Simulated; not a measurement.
# MoCo, PBE: a self-consistent calculation at fixed positions

Program: an electronic-structure code (development build), plane waves with its own PAW datasets. The system is an isolated atom, molecule or cluster in a periodic box.

## Input

Lengths are in Å, energies in eV and positions fractional. Keys for the starting density, mixing and convergence are left out.

```yaml
crystal:
  lattice:
    - [13.677052, 0.0, 0.0]
    - [0.0, 13.677052, 0.0]
    - [0.0, 0.0, 13.677052]
  atoms:
    - { symbol: Mo, position: [0.5, 0.5, 0.317212073], spin: 6.0 }
    - { symbol: Co, position: [0.5, 0.5, 0.682787927], spin: 3.0 }
kpoints:
  mp_grid: { grid: [1, 1, 1], shift: [0.0, 0.0, 0.0] }
magnetization:
  spin_polarized: true
scf:
  occupations: { method: fermi_dirac, width: 0.0211 }
hamiltonian:
  pseudopotentials: { kind: paw }
  xc: pbe
basis:
  ecutwfc: 420
```

## Result

- Free energy: -10070.9076 eV per cell, -5035.4538 eV per atom (its zero depends on the PAW datasets)
- Energy extrapolated to zero smearing: -10070.9073 eV per cell
- Valence electrons: 31
- k-points at the start of the run: 1 (the crystal's symmetry wasn't imposed)
- Spin: collinear
- Total spin moment of the cell: about 3.0 μB

Electrons near each atom are the smooth valence density's integral over a sphere (radii in Å: Mo 1.40, Co 1.39). The spheres may overlap, only waves up to 11 Å⁻¹ are summed, and the values aren't ionic charges. The spin moments are the program's own, from other spheres that don't overlap.

| Atom | Electrons | Spin moment, μB |
|---|---|---|
| Mo 1 | 12.22 | 5.57 |
| Co 2 | 15.72 | -2.87 |

Long-wave Fourier components of the smooth valence density, as its integral over the cell times exp(-iG·r), in electrons:

| h k l | d, Å | Re | Im |
|---|---|---|---|
| 0 0 1 | 13.677 | -12.4 | 2.96 |
| 0 1 0 | 13.677 | -30.2 | 0.00 |
| 1 0 0 | 13.677 | -30.2 | 0.00 |
| 0 1 1 | 9.671 | 12.1 | -3.07 |
| 0 1 -1 | 9.671 | 12.1 | 3.07 |
| 1 0 1 | 9.671 | 12.1 | -3.07 |
| 1 0 -1 | 9.671 | 12.1 | 3.07 |
| 1 1 0 | 9.671 | 29.4 | 0.00 |
| 1 -1 0 | 9.671 | 29.4 | 0.00 |
| 1 1 1 | 7.896 | -11.8 | 3.17 |
| 1 1 -1 | 7.896 | -11.8 | -3.18 |
| 1 -1 1 | 7.896 | -11.8 | 3.17 |
| 1 -1 -1 | 7.896 | -11.8 | -3.18 |
| 0 0 2 | 6.838 | -18.6 | -2.75 |

This state isn't known to be the ground state.
